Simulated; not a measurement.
# Lu6N18C9, a composed functional: a self-consistent calculation at fixed positions

Program: an electronic-structure code (development build), plane waves with its own PAW datasets. The cell is a slab in vacuum. It was generated, and needn't be a real material.

## Input

Lengths are in Å, energies in eV and positions fractional. Keys for the starting density, mixing and convergence are left out.

```yaml
crystal:
  lattice:
    - [6.080817, 0.0, 0.0]
    - [2.894265, -5.413603, 0.0]
    - [0.0, 0.0, 31.4991234]
  atoms:
    - { symbol: Lu, position: [0.39001, 0.401435, 0.3624085] }
    - { symbol: Lu, position: [0.688531, 0.729462, 0.52511142] }
    - { symbol: Lu, position: [0.020175, 0.052165, 0.69199577] }
    - { symbol: Lu, position: [0.929954, 0.933244, 0.31135699] }
    - { symbol: Lu, position: [0.236094, 0.281328, 0.4683023] }
    - { symbol: Lu, position: [0.566662, 0.603616, 0.63644488] }
    - { symbol: "N", position: [0.097849, 0.314436, 0.40203274] }
    - { symbol: "N", position: [0.42643, 0.650923, 0.56773327] }
    - { symbol: "N", position: [0.751149, 0.960833, 0.73015122] }
    - { symbol: "N", position: [0.123108, 0.521431, 0.30648302] }
    - { symbol: "N", position: [0.446524, 0.819271, 0.47215141] }
    - { symbol: "N", position: [0.736182, 0.180431, 0.63432161] }
    - { symbol: "N", position: [0.574093, 0.979765, 0.34267079] }
    - { symbol: "N", position: [0.855481, 0.330422, 0.50077794] }
    - { symbol: "N", position: [0.202966, 0.637635, 0.65866777] }
    - { symbol: "N", position: [0.005825, 0.242329, 0.26984878] }
    - { symbol: "N", position: [0.334469, 0.549953, 0.42925221] }
    - { symbol: "N", position: [0.648059, 0.858619, 0.59728571] }
    - { symbol: "N", position: [0.818616, 0.216242, 0.36492835] }
    - { symbol: "N", position: [0.135128, 0.531897, 0.52764226] }
    - { symbol: "N", position: [0.426896, 0.879391, 0.69569099] }
    - { symbol: "N", position: [0.334139, 0.764596, 0.33274021] }
    - { symbol: "N", position: [0.665123, 0.070856, 0.49793] }
    - { symbol: "N", position: [0.968127, 0.410776, 0.66242049] }
    - { symbol: C, position: [0.43562, 0.893696, 0.33797356] }
    - { symbol: C, position: [0.768251, 0.195333, 0.50021563] }
    - { symbol: C, position: [0.091918, 0.530687, 0.66388674] }
    - { symbol: C, position: [0.952468, 0.269962, 0.38414856] }
    - { symbol: C, position: [0.272324, 0.557765, 0.54985247] }
    - { symbol: C, position: [0.597042, 0.909529, 0.71036447] }
    - { symbol: C, position: [0.055689, 0.3753, 0.28998814] }
    - { symbol: C, position: [0.375093, 0.699471, 0.45338613] }
    - { symbol: C, position: [0.702118, 0.009317, 0.61596982] }
kpoints:
  mp_grid: { grid: [4, 4, 1], shift: [0.5, 0.5, 0.0] }
magnetization:
  spin_polarized: false
scf:
  occupations: { method: methfessel_paxton, width: 0.0356 }
  lower_state_search: "off"
hamiltonian:
  pseudopotentials: { kind: paw }
  xc: { exchange: r2scan, correlation: pbesol }
efield:
  axis: 3
  dipole_correction: true
  amplitude: -0.278
basis:
  ecutwfc: 500
```

## Result

- Free energy: -97774.6685 eV per cell, -2962.8687 eV per atom (its zero depends on the PAW datasets)
- Energy extrapolated to zero smearing: -97774.6685 eV per cell
- Valence electrons: 276
- k-points at the start of the run: 8
- Spin: not polarised

Electrons near each atom are the smooth valence density's integral over a sphere (radii in Å: Lu 1.40, N 1.02, C 1.06). The spheres may overlap, only waves up to 11 Å⁻¹ are summed, and the values aren't ionic charges.

| Atom | Electrons |
|---|---|
| Lu 1 | 22.95 |
| Lu 2 | 23.06 |
| Lu 3 | 22.87 |
| Lu 4 | 22.87 |
| Lu 5 | 22.83 |
| Lu 6 | 23.02 |
| N 7 | 5.54 |
| N 8 | 5.06 |
| N 9 | 5.21 |
| N 10 | 5.42 |
| N 11 | 5.56 |
| N 12 | 5.26 |
| N 13 | 5.50 |
| N 14 | 5.54 |
| N 15 | 5.57 |
| N 16 | 5.37 |
| N 17 | 5.28 |
| N 18 | 5.35 |
| N 19 | 5.56 |
| N 20 | 5.55 |
| N 21 | 5.46 |
| N 22 | 5.45 |
| N 23 | 5.50 |
| N 24 | 5.35 |
| C 25 | 5.35 |
| C 26 | 5.51 |
| C 27 | 5.32 |
| C 28 | 5.56 |
| C 29 | 4.92 |
| C 30 | 5.05 |
| C 31 | 5.30 |
| C 32 | 5.16 |
| C 33 | 4.85 |

Long-wave Fourier components of the smooth valence density, as its integral over the cell times exp(-iG·r), in electrons:

| h k l | d, Å | Re | Im |
|---|---|---|---|
| 0 0 1 | 31.499 | -182 | -0.91 |
| 0 0 2 | 15.750 | 5.20 | 2.64 |
| 0 0 3 | 10.500 | 72.5 | -3.43 |
| 0 0 4 | 7.875 | -10.3 | 1.75 |
| 0 0 5 | 6.300 | -77.0 | 0.15 |
| 0 1 0 | 5.414 | -4.26 | 3.92 |
| 1 0 0 | 5.362 | -3.39 | -0.32 |
| 0 1 1 | 5.335 | -5.52 | 5.37 |
| 0 1 -1 | 5.335 | 46.7 | -11.0 |
| 1 0 1 | 5.287 | -5.73 | -8.40 |
| 1 0 -1 | 5.287 | 46.3 | 13.3 |
| 0 0 6 | 5.250 | 88.1 | 1.20 |
| 1 1 0 | 5.240 | 5.74 | -0.79 |
| 1 1 1 | 5.169 | 49.8 | 9.99 |

This state isn't known to be the ground state.
